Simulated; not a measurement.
# Sc2Co4, PBE: a self-consistent calculation at fixed positions

Program: an electronic-structure code (development build), plane waves with its own PAW datasets. The cell is a known structure type with other elements put in, at an estimated volume. It was generated, and needn't be a real material.

## Input

Lengths are in Å, energies in eV and positions fractional. Keys for the starting density, mixing and convergence are left out.

```yaml
crystal:
  lattice:
    - [0.0, 3.463815, 3.463815]
    - [3.463815, 0.0, 3.463815]
    - [3.463815, 3.463815, 0.0]
  atoms:
    - { symbol: Sc, position: [0.0, 0.0, 0.0] }
    - { symbol: Sc, position: [0.25, 0.25, 0.25] }
    - { symbol: Co, position: [0.625, 0.625, 0.625] }
    - { symbol: Co, position: [0.125, 0.625, 0.625] }
    - { symbol: Co, position: [0.625, 0.625, 0.125] }
    - { symbol: Co, position: [0.625, 0.125, 0.625] }
kpoints:
  mp_grid: { grid: [5, 5, 5], shift: [0.0, 0.0, 0.0] }
magnetization:
  spin_polarized: false
scf:
  occupations: { method: fermi_dirac }
  lower_state_search: "off"
hamiltonian:
  pseudopotentials: { kind: paw }
  xc: pbe
basis:
  ecutwfc: 420
```

## Result

- Free energy: -24778.3151 eV per cell, -4129.7192 eV per atom (its zero depends on the PAW datasets)
- Energy extrapolated to zero smearing: -24778.1796 eV per cell
- Valence electrons: 90
- k-points at the start of the run: 10
- Spin: not polarised

Electrons near each atom are the smooth valence density's integral over a sphere (radii in Å: Sc 1.40, Co 1.39). The spheres may overlap, only waves up to 11 Å⁻¹ are summed, and the values aren't ionic charges.

| Atom | Electrons |
|---|---|
| Sc 1 | 9.55 |
| Sc 2 | 9.55 |
| Co 3 | 17.01 |
| Co 4 | 17.01 |
| Co 5 | 17.01 |
| Co 6 | 17.01 |

Long-wave Fourier components of the smooth valence density, as its integral over the cell times exp(-iG·r), in electrons:

| h k l | d, Å | Re | Im |
|---|---|---|---|
| 0 0 1 | 4.000 | -12.3 | 12.3 |
| 0 1 0 | 4.000 | -12.3 | 12.3 |
| 1 0 0 | 4.000 | -12.3 | 12.3 |
| 1 1 1 | 4.000 | -12.3 | -12.3 |
| 0 1 -1 | 2.449 | 10.3 | 0.00 |
| 1 0 -1 | 2.449 | 10.3 | 0.00 |
| 1 1 2 | 2.449 | 10.3 | 0.00 |
| 1 2 1 | 2.449 | 10.3 | 0.00 |
| 1 -1 0 | 2.449 | 10.3 | 0.00 |
| 2 1 1 | 2.449 | 10.3 | 0.00 |
| 1 2 2 | 2.089 | 18.3 | -18.3 |
| 2 1 2 | 2.089 | 18.3 | -18.3 |
| 0 1 2 | 2.089 | 18.3 | 18.3 |
| 0 2 1 | 2.089 | 18.3 | 18.3 |

This state isn't known to be the ground state.
